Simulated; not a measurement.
# Co2Ga2, r2SCAN: a self-consistent calculation at fixed positions

Program: an electronic-structure code (development build), plane waves with its own PAW datasets. The cell is a known structure type with other elements put in, at an estimated volume. It was generated, and needn't be a real material.

## Input

Lengths are in Å, energies in eV and positions fractional. Keys for the starting density, mixing and convergence are left out.

```yaml
crystal:
  lattice:
    - [3.722826, 0.0, 0.0]
    - [1.861413, -4.698965, 0.0]
    - [0.0, 0.0, -3.524656]
  atoms:
    - { symbol: Co, position: [0.138, 0.724, 0.75] }
    - { symbol: Co, position: [0.862, 0.276, 0.25] }
    - { symbol: Ga, position: [0.417, 0.166, 0.75] }
    - { symbol: Ga, position: [0.583, 0.834, 0.25] }
kpoints:
  mp_grid: { grid: [5, 4, 5], shift: [0.0, 0.0, 0.0] }
magnetization:
  spin_polarized: false
scf:
  occupations: { method: fermi_dirac }
  lower_state_search: "off"
hamiltonian:
  pseudopotentials: { kind: paw }
  xc: r2scan
basis:
  ecutwfc: 500
```

## Result

- Free energy: -17841.4626 eV per cell, -4460.3656 eV per atom (its zero depends on the PAW datasets)
- Energy extrapolated to zero smearing: -17841.3999 eV per cell
- Valence electrons: 60
- k-points at the start of the run: 33
- Spin: not polarised

Electrons near each atom are the smooth valence density's integral over a sphere (radii in Å: Co 1.39, Ga 1.40). The spheres may overlap, only waves up to 11 Å⁻¹ are summed, and the values aren't ionic charges.

| Atom | Electrons |
|---|---|
| Co 1 | 16.33 |
| Co 2 | 16.33 |
| Ga 3 | 12.29 |
| Ga 4 | 12.29 |

Long-wave Fourier components of the smooth valence density, as its integral over the cell times exp(-iG·r), in electrons:

| h k l | d, Å | Re | Im |
|---|---|---|---|
| 0 1 0 | 4.699 | 6.19 | 0.00 |
| 1 0 0 | 3.461 | 0.52 | 0.00 |
| 1 1 0 | 3.461 | 0.52 | 0.00 |
| 0 1 1 | 2.820 | -8.92 | 0.00 |
| 0 1 -1 | 2.820 | 8.92 | 0.00 |
| 1 0 1 | 2.470 | 25.1 | 0.00 |
| 1 0 -1 | 2.470 | -25.1 | 0.00 |
| 1 1 1 | 2.470 | -25.1 | 0.00 |
| 1 1 -1 | 2.470 | 25.1 | 0.00 |
| 1 2 0 | 2.397 | -19.0 | 0.00 |
| 1 -1 0 | 2.397 | -19.0 | 0.00 |
| 0 2 0 | 2.349 | -28.2 | 0.00 |
| 1 2 1 | 1.982 | -23.5 | 0.00 |
| 1 2 -1 | 1.982 | 23.5 | 0.00 |

This state isn't known to be the ground state.
